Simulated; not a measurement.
# GdCuGa3, PBE: a self-consistent calculation at fixed positions

Program: an electronic-structure code (development build), plane waves with its own PAW datasets. The cell is strained, with displaced atoms. It was generated, and needn't be a real material.

## Input

Lengths are in Å, energies in eV and positions fractional. Keys for the starting density, mixing and convergence are left out.

```yaml
crystal:
  lattice:
    - [-0.077498, 4.127091, -0.10431]
    - [4.14012, -0.077498, 0.085473]
    - [1.92203, 2.158162, -5.159571]
  atoms:
    - { symbol: Gd, position: [0.138354, 0.119848, 0.779932] }
    - { symbol: Cu, position: [0.495344, 0.52274, 0.99515] }
    - { symbol: Ga, position: [0.857293, 0.337968, 0.262389] }
    - { symbol: Ga, position: [0.33913, 0.861275, 0.299137] }
    - { symbol: Ga, position: [0.739365, 0.703816, 0.522406] }
kpoints:
  mp_grid: { grid: [5, 5, 4], shift: [0.5, 0.0, 0.5] }
magnetization:
  spin_polarized: false
scf:
  occupations: { method: fermi_dirac }
  lower_state_search: "off"
hamiltonian:
  pseudopotentials: { kind: paw }
  xc: pbe
basis:
  ecutwfc: 420
```

## Result

- Free energy: -27301.1289 eV per cell, -5460.2258 eV per atom (its zero depends on the PAW datasets)
- Energy extrapolated to zero smearing: -27300.6888 eV per cell
- Valence electrons: 76
- k-points at the start of the run: 50
- Spin: not polarised

Electrons near each atom are the smooth valence density's integral over a sphere (radii in Å: Gd 1.40, Cu 1.40, Ga 1.40). The spheres may overlap, only waves up to 11 Å⁻¹ are summed, and the values aren't ionic charges.

| Atom | Electrons |
|---|---|
| Gd 1 | 15.87 |
| Cu 2 | 18.72 |
| Ga 3 | 12.29 |
| Ga 4 | 12.30 |
| Ga 5 | 12.50 |

Long-wave Fourier components of the smooth valence density, as its integral over the cell times exp(-iG·r), in electrons:

| h k l | d, Å | Re | Im |
|---|---|---|---|
| 0 0 1 | 5.142 | 4.49 | -5.53 |
| 1 0 1 | 3.893 | -4.89 | -4.22 |
| 0 1 0 | 3.892 | -8.42 | 2.61 |
| 0 1 1 | 3.784 | -7.04 | -3.57 |
| 1 0 0 | 3.761 | -7.67 | -0.49 |
| 1 -1 0 | 2.973 | 15.5 | -0.90 |
| 1 1 1 | 2.868 | 15.2 | -4.05 |
| 1 0 2 | 2.703 | -13.4 | 13.7 |
| 0 1 -1 | 2.693 | -15.4 | -14.1 |
| 1 -1 1 | 2.650 | 11.4 | 31.4 |
| 0 1 2 | 2.588 | -20.1 | 21.9 |
| 1 0 -1 | 2.573 | -16.3 | -12.6 |
| 0 0 2 | 2.571 | -1.94 | 7.93 |
| 1 1 2 | 2.512 | 9.69 | 22.5 |

This state isn't known to be the ground state.
